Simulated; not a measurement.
# BP, a composed functional: a self-consistent calculation at fixed positions

Program: an electronic-structure code (development build), plane waves with its own PAW datasets. The system is an isolated atom, molecule or cluster in a periodic box.

## Input

Lengths are in Å, energies in eV and positions fractional. Keys for the starting density, mixing and convergence are left out.

```yaml
crystal:
  lattice:
    - [10.895286, 0.0, 0.0]
    - [0.0, 10.895286, 0.0]
    - [0.0, 0.0, 10.895286]
  atoms:
    - { symbol: B, position: [0.5, 0.5, 0.424266791], spin: 1.0 }
    - { symbol: P, position: [0.5, 0.5, 0.575733209], spin: 1.0 }
kpoints:
  mp_grid: { grid: [1, 1, 1], shift: [0.0, 0.0, 0.0] }
magnetization:
  spin_polarized: true
scf:
  occupations: { method: fermi_dirac }
hamiltonian:
  pseudopotentials: { kind: paw }
  xc:
    exchange: { pbe: { weight: 1.0, kappa: 1.277, mu: 0.1334 } }
    correlation: lyp
basis:
  ecutwfc: 420
```

## Result

- Free energy: -888.6241 eV per cell, -444.3121 eV per atom (its zero depends on the PAW datasets)
- Energy extrapolated to zero smearing: -888.5421 eV per cell
- Valence electrons: 8
- k-points at the start of the run: 1
- Spin: collinear
- Total spin moment of the cell: about 1.9 μB

Electrons near each atom are the smooth valence density's integral over a sphere (radii in Å: B 1.15, P 1.39). The spheres may overlap, only waves up to 11 Å⁻¹ are summed, and the values aren't ionic charges. The spin moments are the program's own, from other spheres that don't overlap.

| Atom | Electrons | Spin moment, μB |
|---|---|---|
| B 1 | 2.62 | 0.35 |
| P 2 | 4.49 | 0.14 |

Long-wave Fourier components of the smooth valence density, as its integral over the cell times exp(-iG·r), in electrons:

| h k l | d, Å | Re | Im |
|---|---|---|---|
| 0 0 1 | 10.895 | -6.59 | 0.83 |
| 0 1 0 | 10.895 | -7.39 | 0.00 |
| 1 0 0 | 10.895 | -7.39 | 0.00 |
| 0 1 1 | 7.704 | 6.09 | -0.75 |
| 0 1 -1 | 7.704 | 6.09 | 0.75 |
| 1 0 1 | 7.704 | 6.09 | -0.75 |
| 1 0 -1 | 7.704 | 6.09 | 0.75 |
| 1 1 0 | 7.704 | 6.84 | 0.00 |
| 1 -1 0 | 7.704 | 6.84 | 0.00 |
| 1 1 1 | 6.290 | -5.64 | 0.68 |
| 1 1 -1 | 6.290 | -5.64 | -0.68 |
| 1 -1 1 | 6.290 | -5.64 | 0.68 |
| 1 -1 -1 | 6.290 | -5.64 | -0.68 |
| 0 0 2 | 5.448 | 3.50 | -1.09 |

This state isn't known to be the ground state.
